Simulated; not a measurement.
# Cu5Al5As, PBE: a self-consistent calculation at fixed positions

Program: an electronic-structure code (development build), plane waves with its own PAW datasets. The cell is a crystal's, with a point defect. It was generated, and needn't be a real material.

## Input

Lengths are in Å, energies in eV and positions fractional. Keys for the starting density, mixing and convergence are left out.

```yaml
crystal:
  lattice:
    - [0.034011, 4.253476, -0.030528]
    - [2.284058, -2.067438, -6.011116]
    - [-6.53061, 2.076753, 0.040659]
  atoms:
    - { symbol: Cu, position: [0.992181, 0.001087, 0.992608] }
    - { symbol: Cu, position: [0.275019, 0.229292, 0.71416] }
    - { symbol: Cu, position: [0.743361, 0.753638, 0.269155] }
    - { symbol: Cu, position: [0.118189, 0.778021, 0.558096] }
    - { symbol: Cu, position: [0.911112, 0.224923, 0.437971] }
    - { symbol: Al, position: [0.511405, 0.498338, 0.493462] }
    - { symbol: Al, position: [0.142535, 0.457058, 0.140367] }
    - { symbol: Al, position: [0.84769, 0.543175, 0.864168] }
    - { symbol: Al, position: [0.393594, 0.980812, 0.235762] }
    - { symbol: Al, position: [0.625104, 0.029488, 0.786333] }
    - { symbol: As, position: [0.287805, 0.692114, 0.917166] }
kpoints:
  mp_grid: { grid: [5, 3, 3], shift: [0.5, 0.5, 0.5] }
magnetization:
  spin_polarized: false
scf:
  occupations: { method: fermi_dirac }
  lower_state_search: "off"
hamiltonian:
  pseudopotentials: { kind: paw }
  xc: pbe
basis:
  ecutwfc: 420
```

## Result

- Free energy: -40666.2068 eV per cell, -3696.9279 eV per atom (its zero depends on the PAW datasets)
- Energy extrapolated to zero smearing: -40666.1502 eV per cell
- Valence electrons: 125
- k-points at the start of the run: 23
- Spin: not polarised

Electrons near each atom are the smooth valence density's integral over a sphere (radii in Å: Cu 1.40, Al 1.40, As 1.40). The spheres may overlap, only waves up to 11 Å⁻¹ are summed, and the values aren't ionic charges.

| Atom | Electrons |
|---|---|
| Cu 1 | 18.68 |
| Cu 2 | 18.55 |
| Cu 3 | 18.57 |
| Cu 4 | 18.46 |
| Cu 5 | 18.45 |
| Al 6 | 2.10 |
| Al 7 | 2.00 |
| Al 8 | 2.90 |
| Al 9 | 2.25 |
| Al 10 | 2.08 |
| As 11 | 14.83 |

Long-wave Fourier components of the smooth valence density, as its integral over the cell times exp(-iG·r), in electrons:

| h k l | d, Å | Re | Im |
|---|---|---|---|
| 0 0 1 | 6.097 | -8.40 | 6.58 |
| 0 1 0 | 6.006 | 19.5 | 12.3 |
| 0 1 -1 | 5.367 | -7.62 | 11.7 |
| 1 0 0 | 3.982 | 34.4 | -12.5 |
| 1 -1 1 | 3.926 | 27.3 | 1.05 |
| 1 0 1 | 3.683 | 33.2 | -7.98 |
| 1 -1 0 | 3.673 | 21.3 | 4.98 |
| 0 1 1 | 3.663 | 21.0 | 11.0 |
| 0 1 -2 | 3.236 | 11.5 | 6.85 |
| 0 2 -1 | 3.195 | 34.6 | -4.02 |
| 1 0 -1 | 3.069 | -46.5 | -1.38 |
| 1 1 0 | 3.051 | 15.7 | -0.10 |
| 0 0 2 | 3.048 | 13.1 | 7.98 |
| 1 -1 2 | 3.022 | -49.1 | -0.48 |

This state isn't known to be the ground state.
